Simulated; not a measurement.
# MgCd2P2F8, PBE: a self-consistent calculation at fixed positions

Program: an electronic-structure code (development build), plane waves with its own PAW datasets. The cell is a known structure type with other elements put in, at an estimated volume. It was generated, and needn't be a real material.

## Input

Lengths are in Å, energies in eV and positions fractional. Keys for the starting density, mixing and convergence are left out.

```yaml
crystal:
  lattice:
    - [5.088931, 0.0, 0.0]
    - [2.031521, 5.558604, 0.0]
    - [0.45632, 1.89147, 6.858317]
  atoms:
    - { symbol: Mg, position: [0.0, 0.0, 0.0] }
    - { symbol: Cd, position: [0.2932, 0.28014, 0.31066] }
    - { symbol: Cd, position: [0.7068, 0.71986, 0.68934] }
    - { symbol: P, position: [0.37203, 0.3199, 0.78682] }
    - { symbol: P, position: [0.62797, 0.6801, 0.21318] }
    - { symbol: F, position: [0.798, 0.3928, 0.3243] }
    - { symbol: F, position: [0.202, 0.6072, 0.6757] }
    - { symbol: F, position: [0.311, 0.6921, 0.1636] }
    - { symbol: F, position: [0.689, 0.3079, 0.8364] }
    - { symbol: F, position: [0.2297, 0.2256, 0.9932] }
    - { symbol: F, position: [0.7703, 0.7744, 0.0068] }
    - { symbol: F, position: [0.3801, 0.1346, 0.6523] }
    - { symbol: F, position: [0.6199, 0.8654, 0.3477] }
kpoints:
  mp_grid: { grid: [4, 4, 3], shift: [0.5, 0.5, 0.5] }
magnetization:
  spin_polarized: false
scf:
  occupations: { method: fermi_dirac, width: 0.1051 }
  lower_state_search: "off"
hamiltonian:
  pseudopotentials: { kind: paw }
  xc: pbe
total_charge: 2
basis:
  ecutwfc: 420
```

## Result

- Free energy: -26416.7158 eV per cell, -2032.0551 eV per atom (its zero depends on the PAW datasets)
- Energy extrapolated to zero smearing: -26416.6649 eV per cell
- Valence electrons: 114
- k-points at the start of the run: 24
- Spin: not polarised

Electrons near each atom are the smooth valence density's integral over a sphere (radii in Å: Mg 1.40, Cd 1.40, P 1.39, F 0.96). The spheres may overlap, only waves up to 11 Å⁻¹ are summed, and the values aren't ionic charges.

| Atom | Electrons |
|---|---|
| Mg 1 | 9.02 |
| Cd 2 | 18.59 |
| Cd 3 | 18.59 |
| P 4 | 8.07 |
| P 5 | 8.07 |
| F 6 | 6.76 |
| F 7 | 6.76 |
| F 8 | 6.80 |
| F 9 | 6.80 |
| F 10 | 6.81 |
| F 11 | 6.81 |
| F 12 | 6.77 |
| F 13 | 6.77 |

Long-wave Fourier components of the smooth valence density, as its integral over the cell times exp(-iG·r), in electrons:

| h k l | d, Å | Re | Im |
|---|---|---|---|
| 0 0 1 | 6.858 | 3.51 | 0.00 |
| 0 1 0 | 5.359 | -5.04 | 0.00 |
| 0 1 1 | 4.902 | -4.91 | 0.00 |
| 1 0 0 | 4.777 | -13.5 | 0.00 |
| 1 1 0 | 4.380 | -30.5 | 0.00 |
| 1 1 1 | 4.053 | 14.9 | 0.00 |
| 1 0 -1 | 3.981 | 29.4 | 0.00 |
| 1 0 1 | 3.862 | -3.97 | 0.00 |
| 0 1 -1 | 3.765 | 21.8 | 0.00 |
| 0 0 2 | 3.429 | -21.8 | 0.00 |
| 1 1 -1 | 3.412 | 18.1 | 0.00 |
| 0 1 2 | 3.316 | 47.9 | 0.00 |
| 1 -1 0 | 3.084 | 31.6 | 0.00 |
| 1 -1 -1 | 3.015 | -0.32 | 0.00 |

This state isn't known to be the ground state.
